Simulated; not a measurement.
# La2Se4V2O2, r2SCAN +U: a self-consistent calculation at fixed positions

Program: an electronic-structure code (development build), plane waves with its own PAW datasets. The cell matches entry 7042686 of the Crystallography Open Database, at 0.974 times its volume per atom.

## Input

Lengths are in Å, energies in eV and positions fractional. Keys for the starting density, mixing and convergence are left out.

```yaml
crystal:
  lattice:
    - [5.8041852, 1.9256758, 0.0]
    - [5.8041852, -1.9256758, 0.0]
    - [0.02798046, 0.0, -8.36167615]
  atoms:
    - { symbol: La, position: [0.23032, 0.23032, 0.80207] }
    - { symbol: La, position: [0.76968, 0.76968, 0.19793] }
    - { symbol: Se, position: [0.95307, 0.95307, 0.80056] }
    - { symbol: Se, position: [0.04693, 0.04693, 0.19944] }
    - { symbol: Se, position: [0.64068, 0.64068, 0.53517] }
    - { symbol: Se, position: [0.35932, 0.35932, 0.46483] }
    - { symbol: V, position: [0.5, 0.5, 0.0] }
    - { symbol: V, position: [0.0, 0.0, 0.5] }
    - { symbol: O, position: [0.6629, 0.6629, 0.9418] }
    - { symbol: O, position: [0.3371, 0.3371, 0.0582] }
kpoints:
  mp_grid: { grid: [5, 5, 2], shift: [0.5, 0.5, 0.0] }
magnetization:
  spin_polarized: true
scf:
  occupations: { method: fermi_dirac, width: 0.0141 }
hamiltonian:
  pseudopotentials: { kind: paw }
  xc: r2scan
  hubbard:
    projectors: all-electron-ortho-atomic
    sites: [{ species: V, l: d, u_eff: 6.92 }]
basis:
  ecutwfc: 500
```

## Result

- Free energy: -41422.7505 eV per cell, -4142.2751 eV per atom (its zero depends on the PAW datasets)
- Energy extrapolated to zero smearing: -41422.7498 eV per cell
- Valence electrons: 124
- k-points at the start of the run: 26 (the crystal's symmetry wasn't imposed)
- Spin: collinear
- Total spin moment of the cell: about 4.7 μB

Electrons near each atom are the smooth valence density's integral over a sphere (radii in Å: La 1.40, Se 1.40, V 1.40, O 0.95). The spheres may overlap, only waves up to 11 Å⁻¹ are summed, and the values aren't ionic charges. The spin moments are the program's own, from other spheres that don't overlap.

| Atom | Electrons | Spin moment, μB |
|---|---|---|
| La 1 | 8.23 | 0.00 |
| La 2 | 8.23 | 0.00 |
| Se 3 | 15.29 | -0.07 |
| Se 4 | 15.29 | -0.07 |
| Se 5 | 15.21 | -0.07 |
| Se 6 | 15.21 | -0.07 |
| V 7 | 12.31 | 1.65 |
| V 8 | 12.14 | 2.53 |
| O 9 | 5.79 | -0.02 |
| O 10 | 5.79 | -0.02 |

Long-wave Fourier components of the smooth valence density, as its integral over the cell times exp(-iG·r), in electrons:

| h k l | d, Å | Re | Im |
|---|---|---|---|
| 0 0 1 | 8.362 | -3.25 | 0.00 |
| 1 1 0 | 5.804 | 19.9 | 0.00 |
| 1 1 1 | 4.776 | 1.30 | 0.00 |
| 1 1 -1 | 4.761 | 4.92 | 0.00 |
| 0 0 2 | 4.181 | 20.5 | 0.00 |
| 0 1 0 | 3.655 | 4.15 | 0.00 |
| 1 0 0 | 3.655 | 4.16 | 0.00 |
| 1 1 2 | 3.398 | -8.46 | 0.00 |
| 1 1 -2 | 3.387 | 12.5 | 0.00 |
| 0 1 1 | 3.351 | -5.16 | 0.00 |
| 1 0 1 | 3.351 | -5.09 | 0.00 |
| 0 1 -1 | 3.348 | 3.91 | 0.00 |
| 1 0 -1 | 3.348 | 3.89 | 0.00 |
| 2 2 0 | 2.902 | 6.02 | 0.00 |

This state isn't known to be the ground state.
